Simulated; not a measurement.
# Ge3As2O8, a composed functional: a self-consistent calculation at fixed positions

Program: an electronic-structure code (development build), plane waves with its own PAW datasets. The cell is a known structure type with other elements put in, at an estimated volume. It was generated, and needn't be a real material.

## Input

Lengths are in Å, energies in eV and positions fractional. Keys for the starting density, mixing and convergence are left out.

```yaml
crystal:
  lattice:
    - [5.075848, 0.0, 0.0]
    - [-2.537924, 4.395815, 0.0]
    - [-2.537924, 1.465272, 6.020817]
  atoms:
    - { symbol: Ge, position: [0.0, 0.0, 0.0] }
    - { symbol: Ge, position: [0.20359, 0.79641, 0.61077] }
    - { symbol: Ge, position: [0.79641, 0.20359, 0.38923] }
    - { symbol: As, position: [0.40508, 0.59492, 0.21524] }
    - { symbol: As, position: [0.59492, 0.40508, 0.78476] }
    - { symbol: O, position: [0.32372, 0.67628, 0.97116] }
    - { symbol: O, position: [0.67628, 0.32372, 0.02884] }
    - { symbol: O, position: [0.27321, 0.24792, 0.2985] }
    - { symbol: O, position: [0.75208, 0.72679, 0.2985] }
    - { symbol: O, position: [0.27321, 0.72679, 0.2985] }
    - { symbol: O, position: [0.24792, 0.27321, 0.7015] }
    - { symbol: O, position: [0.72679, 0.75208, 0.7015] }
    - { symbol: O, position: [0.72679, 0.27321, 0.7015] }
kpoints:
  mp_grid: { grid: [4, 4, 3], shift: [0.0, 0.0, 0.0] }
magnetization:
  spin_polarized: false
scf:
  occupations: { method: fermi_dirac }
  lower_state_search: "off"
hamiltonian:
  pseudopotentials: { kind: paw }
  xc: { exchange: r2scan, correlation: pbesol }
basis:
  ecutwfc: 500
```

## Result

- Free energy: -27206.9300 eV per cell, -2092.8408 eV per atom (its zero depends on the PAW datasets)
- Energy extrapolated to zero smearing: -27206.9300 eV per cell
- Valence electrons: 120
- k-points at the start of the run: 17
- Spin: not polarised

Electrons near each atom are the smooth valence density's integral over a sphere (radii in Å: Ge 1.40, As 1.40, O 0.95). The spheres may overlap, only waves up to 11 Å⁻¹ are summed, and the values aren't ionic charges.

| Atom | Electrons |
|---|---|
| Ge 1 | 12.41 |
| Ge 2 | 12.39 |
| Ge 3 | 12.39 |
| As 4 | 20.87 |
| As 5 | 20.87 |
| O 6 | 6.22 |
| O 7 | 6.22 |
| O 8 | 6.16 |
| O 9 | 6.16 |
| O 10 | 6.16 |
| O 11 | 6.16 |
| O 12 | 6.16 |
| O 13 | 6.16 |

Long-wave Fourier components of the smooth valence density, as its integral over the cell times exp(-iG·r), in electrons:

| h k l | d, Å | Re | Im |
|---|---|---|---|
| 0 0 1 | 6.021 | 0.06 | 0.00 |
| 0 1 0 | 4.271 | -9.48 | 0.00 |
| 1 0 0 | 4.271 | -9.48 | 0.00 |
| 1 -1 -1 | 4.271 | -9.48 | 0.00 |
| 1 -1 0 | 3.953 | 5.44 | 0.00 |
| 1 0 -1 | 3.953 | 5.44 | 0.00 |
| 0 1 1 | 3.953 | 5.44 | 0.00 |
| 0 1 -1 | 3.150 | -7.86 | 0.00 |
| 1 0 1 | 3.150 | -7.86 | 0.00 |
| 1 -1 -2 | 3.150 | -7.86 | 0.00 |
| 0 0 2 | 3.010 | -18.7 | 0.00 |
| 0 1 2 | 2.791 | 36.6 | 0.00 |
| 1 -1 1 | 2.791 | 36.6 | 0.00 |
| 1 0 -2 | 2.791 | 36.6 | 0.00 |

This state isn't known to be the ground state.
